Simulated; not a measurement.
# Rh3BEr, PBE: a self-consistent calculation at fixed positions

Program: an electronic-structure code (development build), plane waves with its own PAW datasets. The cell is a known structure type with other elements put in, at an estimated volume. It was generated, and needn't be a real material.

## Input

Lengths are in Å, energies in eV and positions fractional. Keys for the starting density, mixing and convergence are left out.

```yaml
crystal:
  lattice:
    - [4.09838, 0.0, 0.0]
    - [0.0, 4.09838, 0.0]
    - [0.0, 0.0, 4.09838]
  atoms:
    - { symbol: Rh, position: [0.0, 0.5, 0.5] }
    - { symbol: Rh, position: [0.5, 0.0, 0.5] }
    - { symbol: Rh, position: [0.5, 0.5, 0.0] }
    - { symbol: B, position: [0.5, 0.5, 0.5] }
    - { symbol: Er, position: [0.0, 0.0, 0.0] }
kpoints:
  mp_grid: { grid: [5, 5, 5], shift: [0.5, 0.5, 0.5] }
magnetization:
  spin_polarized: false
scf:
  occupations: { method: fermi_dirac }
  lower_state_search: "off"
hamiltonian:
  pseudopotentials: { kind: paw }
  xc: pbe
basis:
  ecutwfc: 420
```

## Result

- Free energy: -31453.5082 eV per cell, -6290.7016 eV per atom (its zero depends on the PAW datasets)
- Energy extrapolated to zero smearing: -31453.1457 eV per cell
- Valence electrons: 76
- k-points at the start of the run: 10
- Spin: not polarised

Electrons near each atom are the smooth valence density's integral over a sphere (radii in Å: Rh 1.40, B 1.15, Er 1.40). The spheres may overlap, only waves up to 11 Å⁻¹ are summed, and the values aren't ionic charges.

| Atom | Electrons |
|---|---|
| Rh 1 | 16.59 |
| Rh 2 | 16.59 |
| Rh 3 | 16.59 |
| B 4 | 3.67 |
| Er 5 | 20.20 |

Long-wave Fourier components of the smooth valence density, as its integral over the cell times exp(-iG·r), in electrons:

| h k l | d, Å | Re | Im |
|---|---|---|---|
| 0 0 1 | 4.098 | 2.11 | 0.00 |
| 0 1 0 | 4.098 | 2.11 | 0.00 |
| 1 0 0 | 4.098 | 2.11 | 0.00 |
| 0 1 1 | 2.898 | 5.07 | 0.00 |
| 0 1 -1 | 2.898 | 5.07 | 0.00 |
| 1 0 1 | 2.898 | 5.07 | 0.00 |
| 1 0 -1 | 2.898 | 5.07 | 0.00 |
| 1 1 0 | 2.898 | 5.07 | 0.00 |
| 1 -1 0 | 2.898 | 5.07 | 0.00 |
| 1 1 1 | 2.366 | 36.4 | 0.00 |
| 1 1 -1 | 2.366 | 36.4 | 0.00 |
| 1 -1 1 | 2.366 | 36.4 | 0.00 |
| 1 -1 -1 | 2.366 | 36.4 | 0.00 |
| 0 0 2 | 2.049 | 31.7 | 0.00 |

This state isn't known to be the ground state.
